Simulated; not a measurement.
# Cu2K2O4, r2SCAN: a self-consistent calculation at fixed positions

Program: an electronic-structure code (development build), plane waves with its own PAW datasets. The cell is a known structure type with other elements put in, at an estimated volume. It was generated, and needn't be a real material.

## Input

Lengths are in Å, energies in eV and positions fractional. Keys for the starting density, mixing and convergence are left out.

```yaml
crystal:
  lattice:
    - [0.0, 3.93787263, 3.93787263]
    - [3.93787263, 0.0, 3.93787263]
    - [3.93787263, 3.93787263, 0.0]
  atoms:
    - { symbol: Cu, position: [0.125, 0.125, 0.125] }
    - { symbol: Cu, position: [0.875, 0.875, 0.875] }
    - { symbol: K, position: [0.375, 0.375, 0.375] }
    - { symbol: K, position: [0.625, 0.625, 0.625] }
    - { symbol: O, position: [0.0, 0.0, 0.0] }
    - { symbol: O, position: [0.5, 0.0, 0.0] }
    - { symbol: O, position: [0.0, 0.0, 0.5] }
    - { symbol: O, position: [0.0, 0.5, 0.0] }
kpoints:
  mp_grid: { grid: [4, 4, 4], shift: [0.0, 0.0, 0.0] }
magnetization:
  spin_polarized: false
scf:
  occupations: { method: cold, width: 0.109 }
  lower_state_search: "off"
hamiltonian:
  pseudopotentials: { kind: paw }
  xc: r2scan
basis:
  ecutwfc: 500
```

## Result

- Free energy: -18616.6335 eV per cell, -2327.0792 eV per atom (its zero depends on the PAW datasets)
- Energy extrapolated to zero smearing: -18616.6291 eV per cell
- Valence electrons: 80
- k-points at the start of the run: 8
- Spin: not polarised

Electrons near each atom are the smooth valence density's integral over a sphere (radii in Å: Cu 1.40, K 1.40, O 0.95). The spheres may overlap, only waves up to 11 Å⁻¹ are summed, and the values aren't ionic charges.

| Atom | Electrons |
|---|---|
| Cu 1 | 21.18 |
| Cu 2 | 21.18 |
| K 3 | 7.78 |
| K 4 | 7.78 |
| O 5 | 5.81 |
| O 6 | 5.81 |
| O 7 | 5.81 |
| O 8 | 5.81 |

Long-wave Fourier components of the smooth valence density, as the integral over the cell of the density times exp(-iG·r), in electrons:

| h k l | d, Å | Re | Im |
|---|---|---|---|
| 0 0 1 | 4.547 | 24.9 | 0.00 |
| 0 1 0 | 4.547 | 24.9 | 0.00 |
| 1 0 0 | 4.547 | 24.9 | 0.00 |
| 1 1 1 | 4.547 | -24.9 | 0.00 |
| 0 1 -1 | 2.784 | 37.0 | 0.00 |
| 1 0 -1 | 2.784 | 37.0 | 0.00 |
| 1 1 2 | 2.784 | -37.0 | 0.00 |
| 1 2 1 | 2.784 | -37.0 | 0.00 |
| 1 -1 0 | 2.784 | 37.0 | 0.00 |
| 2 1 1 | 2.784 | -37.0 | 0.00 |
| 1 1 -1 | 2.375 | 4.98 | 0.00 |
| 1 2 0 | 2.375 | -4.98 | 0.00 |
| 1 2 2 | 2.375 | -4.98 | 0.00 |
| 2 1 0 | 2.375 | -4.98 | 0.00 |

This state isn't known to be the ground state.
